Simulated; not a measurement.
# Ir4Sb8, r2SCAN: a self-consistent calculation at fixed positions

Program: an electronic-structure code (development build), plane waves with its own PAW datasets. The cell is a known structure type with other elements put in, at an estimated volume. It was generated, and needn't be a real material.

## Input

Lengths are in Å, energies in eV and positions fractional. Keys for the starting density, mixing and convergence are left out.

```yaml
crystal:
  lattice:
    - [6.525395, 0.0, 0.0]
    - [0.0, 6.543501, 0.0]
    - [-2.614372, 0.0, 6.100682]
  atoms:
    - { symbol: Ir, position: [0.282, 0.0, 0.293] }
    - { symbol: Ir, position: [0.718, 0.5, 0.207] }
    - { symbol: Ir, position: [0.718, 0.0, 0.707] }
    - { symbol: Ir, position: [0.282, 0.5, 0.793] }
    - { symbol: Sb, position: [0.338, 0.366, 0.182] }
    - { symbol: Sb, position: [0.662, 0.866, 0.318] }
    - { symbol: Sb, position: [0.662, 0.634, 0.818] }
    - { symbol: Sb, position: [0.338, 0.134, 0.682] }
    - { symbol: Sb, position: [0.151, 0.625, 0.37] }
    - { symbol: Sb, position: [0.849, 0.125, 0.13] }
    - { symbol: Sb, position: [0.849, 0.375, 0.63] }
    - { symbol: Sb, position: [0.151, 0.875, 0.87] }
kpoints:
  mp_grid: { grid: [3, 3, 3], shift: [0.0, 0.0, 0.0] }
magnetization:
  spin_polarized: false
scf:
  occupations: { method: fermi_dirac, width: 0.0177 }
  lower_state_search: "off"
hamiltonian:
  pseudopotentials: { kind: paw }
  xc: r2scan
basis:
  ecutwfc: 500
```

## Result

- Free energy: -99792.3622 eV per cell, -8316.0302 eV per atom (its zero depends on the PAW datasets)
- Energy extrapolated to zero smearing: -99792.3622 eV per cell
- Valence electrons: 188
- k-points at the start of the run: 10
- Spin: not polarised

Electrons near each atom are the smooth valence density's integral over a sphere (radii in Å: Ir 1.40, Sb 1.40). The spheres may overlap, only waves up to 11 Å⁻¹ are summed, and the values aren't ionic charges.

| Atom | Electrons |
|---|---|
| Ir 1 | 16.19 |
| Ir 2 | 16.19 |
| Ir 3 | 16.19 |
| Ir 4 | 16.19 |
| Sb 5 | 13.37 |
| Sb 6 | 13.37 |
| Sb 7 | 13.37 |
| Sb 8 | 13.37 |
| Sb 9 | 13.23 |
| Sb 10 | 13.23 |
| Sb 11 | 13.23 |
| Sb 12 | 13.23 |

Long-wave Fourier components of the smooth valence density, as its integral over the cell times exp(-iG·r), in electrons:

| h k l | d, Å | Re | Im |
|---|---|---|---|
| 1 0 0 | 5.998 | -8.87 | 0.00 |
| 0 1 1 | 4.462 | -4.61 | 0.00 |
| 0 1 -1 | 4.462 | -4.61 | 0.00 |
| 1 1 0 | 4.421 | -2.69 | 0.00 |
| 1 -1 0 | 4.421 | 2.69 | 0.00 |
| 1 1 -1 | 4.207 | 28.8 | 0.00 |
| 1 -1 -1 | 4.207 | 28.8 | 0.00 |
| 1 0 -2 | 3.293 | -9.14 | 0.00 |
| 0 2 0 | 3.272 | 39.0 | 0.00 |
| 1 1 1 | 3.169 | 12.9 | 0.00 |
| 1 -1 1 | 3.169 | 12.9 | 0.00 |
| 0 0 2 | 3.050 | -61.0 | 0.00 |
| 2 0 0 | 2.999 | -64.3 | 0.00 |
| 1 1 -2 | 2.942 | 17.3 | 0.00 |

This state isn't known to be the ground state.
